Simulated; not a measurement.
# Sn4Sr2Cu2, r2SCAN: a self-consistent calculation at fixed positions

Program: an electronic-structure code (development build), plane waves with its own PAW datasets. The cell is strained, with displaced atoms. It was generated, and needn't be a real material.

## Input

Lengths are in Å, energies in eV and positions fractional. Keys for the starting density, mixing and convergence are left out.

```yaml
crystal:
  lattice:
    - [4.657721, -0.005012, 0.060599]
    - [2.339581, -9.738492, 0.055043]
    - [-0.059936, 0.011441, -4.593492]
  atoms:
    - { symbol: Sn, position: [0.054428, 0.910684, 0.756749] }
    - { symbol: Sn, position: [0.997192, 0.078104, 0.261208] }
    - { symbol: Sr, position: [0.410872, 0.206632, 0.706919] }
    - { symbol: Sr, position: [0.631767, 0.779574, 0.249929] }
    - { symbol: Sn, position: [0.716691, 0.513359, 0.816713] }
    - { symbol: Sn, position: [0.276791, 0.489587, 0.223371] }
    - { symbol: Cu, position: [0.178538, 0.650404, 0.706297] }
    - { symbol: Cu, position: [0.823116, 0.348568, 0.251987] }
kpoints:
  mp_grid: { grid: [4, 2, 4], shift: [0.5, 0.0, 0.5] }
magnetization:
  spin_polarized: false
scf:
  occupations: { method: fermi_dirac }
  lower_state_search: "off"
hamiltonian:
  pseudopotentials: { kind: paw }
  xc: r2scan
basis:
  ecutwfc: 500
```

## Result

- Free energy: -44530.4130 eV per cell, -5566.3016 eV per atom (its zero depends on the PAW datasets)
- Energy extrapolated to zero smearing: -44530.3656 eV per cell
- Valence electrons: 114
- k-points at the start of the run: 16
- Spin: not polarised

Electrons near each atom are the smooth valence density's integral over a sphere (radii in Å: Sn 1.40, Sr 1.40, Cu 1.40). The spheres may overlap, only waves up to 11 Å⁻¹ are summed, and the values aren't ionic charges.

| Atom | Electrons |
|---|---|
| Sn 1 | 12.36 |
| Sn 2 | 12.37 |
| Sr 3 | 7.99 |
| Sr 4 | 8.02 |
| Sn 5 | 12.37 |
| Sn 6 | 12.33 |
| Cu 7 | 18.56 |
| Cu 8 | 18.54 |

Long-wave Fourier components of the smooth valence density, as its integral over the cell times exp(-iG·r), in electrons:

| h k l | d, Å | Re | Im |
|---|---|---|---|
| 0 1 0 | 9.736 | -20.9 | 1.16 |
| 0 2 0 | 4.868 | 9.48 | -0.80 |
| 0 0 1 | 4.592 | -0.73 | -1.66 |
| 1 1 0 | 4.531 | 27.8 | -1.61 |
| 1 0 0 | 4.527 | 21.3 | -2.17 |
| 0 1 -1 | 4.161 | 22.2 | -2.13 |
| 0 1 1 | 4.145 | -29.9 | 0.13 |
| 1 2 0 | 3.787 | -15.3 | -1.42 |
| 1 -1 0 | 3.780 | -6.88 | -3.41 |
| 0 2 -1 | 3.349 | -12.5 | 5.79 |
| 0 2 1 | 3.332 | 27.2 | 4.07 |
| 1 1 -1 | 3.269 | 20.7 | -7.46 |
| 1 0 -1 | 3.264 | -21.6 | 7.97 |
| 0 3 0 | 3.245 | 5.64 | -0.10 |

This state isn't known to be the ground state.
